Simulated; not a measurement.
# ZnClF, r2SCAN: a self-consistent calculation at fixed positions

Program: an electronic-structure code (development build), plane waves with its own PAW datasets. The system is an isolated atom, molecule or cluster in a periodic box.

## Input

Lengths are in Å, energies in eV and positions fractional. Keys for the starting density, mixing and convergence are left out.

```yaml
crystal:
  lattice:
    - [10.369601, 0.0, 0.0]
    - [0.0, 13.756759, 0.0]
    - [0.0, 0.0, 12.221582]
  atoms:
    - { symbol: Zn, position: [0.501459139, 0.514749342, 0.518093529] }
    - { symbol: Cl, position: [0.494156481, 0.372486401, 0.419275126] }
    - { symbol: F, position: [0.505843519, 0.627513599, 0.580724874] }
kpoints:
  mp_grid: { grid: [1, 1, 1], shift: [0.0, 0.0, 0.0] }
magnetization:
  spin_polarized: true
scf:
  occupations: { method: fermi_dirac }
hamiltonian:
  pseudopotentials: { kind: paw }
  xc: r2scan
total_charge: 1
basis:
  ecutwfc: 500
```

## Result

- Free energy: -5210.0528 eV per cell, -1736.6843 eV per atom (its zero depends on the PAW datasets)
- Energy extrapolated to zero smearing: -5210.0191 eV per cell
- Valence electrons: 25
- k-points at the start of the run: 1
- Spin: collinear
- Total spin moment of the cell: about 1.0 μB

Electrons near each atom are the smooth valence density's integral over a sphere (radii in Å: Zn 1.40, Cl 1.28, F 0.96). The spheres may overlap, only waves up to 11 Å⁻¹ are summed, and the values aren't ionic charges. The spin moments are the program's own, from other spheres that don't overlap.

| Atom | Electrons | Spin moment, μB |
|---|---|---|
| Zn 1 | 11.38 | 0.03 |
| Cl 2 | 5.84 | 0.57 |
| F 3 | 6.63 | 0.16 |

Long-wave Fourier components of the smooth valence density, as its integral over the cell times exp(-iG·r), in electrons:

| h k l | d, Å | Re | Im |
|---|---|---|---|
| 0 1 0 | 13.757 | -20.3 | 1.47 |
| 0 0 1 | 12.222 | -22.6 | 1.55 |
| 1 0 0 | 10.370 | -24.1 | 0.13 |
| 0 1 1 | 9.137 | 13.9 | -2.91 |
| 0 1 -1 | 9.137 | 23.4 | 0.00 |
| 1 1 0 | 8.281 | 19.3 | -1.72 |
| 1 -1 0 | 8.281 | 20.0 | 1.48 |
| 1 0 1 | 7.907 | 21.6 | -1.74 |
| 1 0 -1 | 7.907 | 22.1 | 1.50 |
| 0 2 0 | 6.878 | 9.89 | -2.82 |
| 1 1 1 | 6.855 | -13.1 | 3.15 |
| 1 1 -1 | 6.855 | -22.5 | 0.20 |
| 1 -1 1 | 6.855 | -22.7 | 0.06 |
| 1 -1 -1 | 6.855 | -14.0 | -2.96 |

This state isn't known to be the ground state.
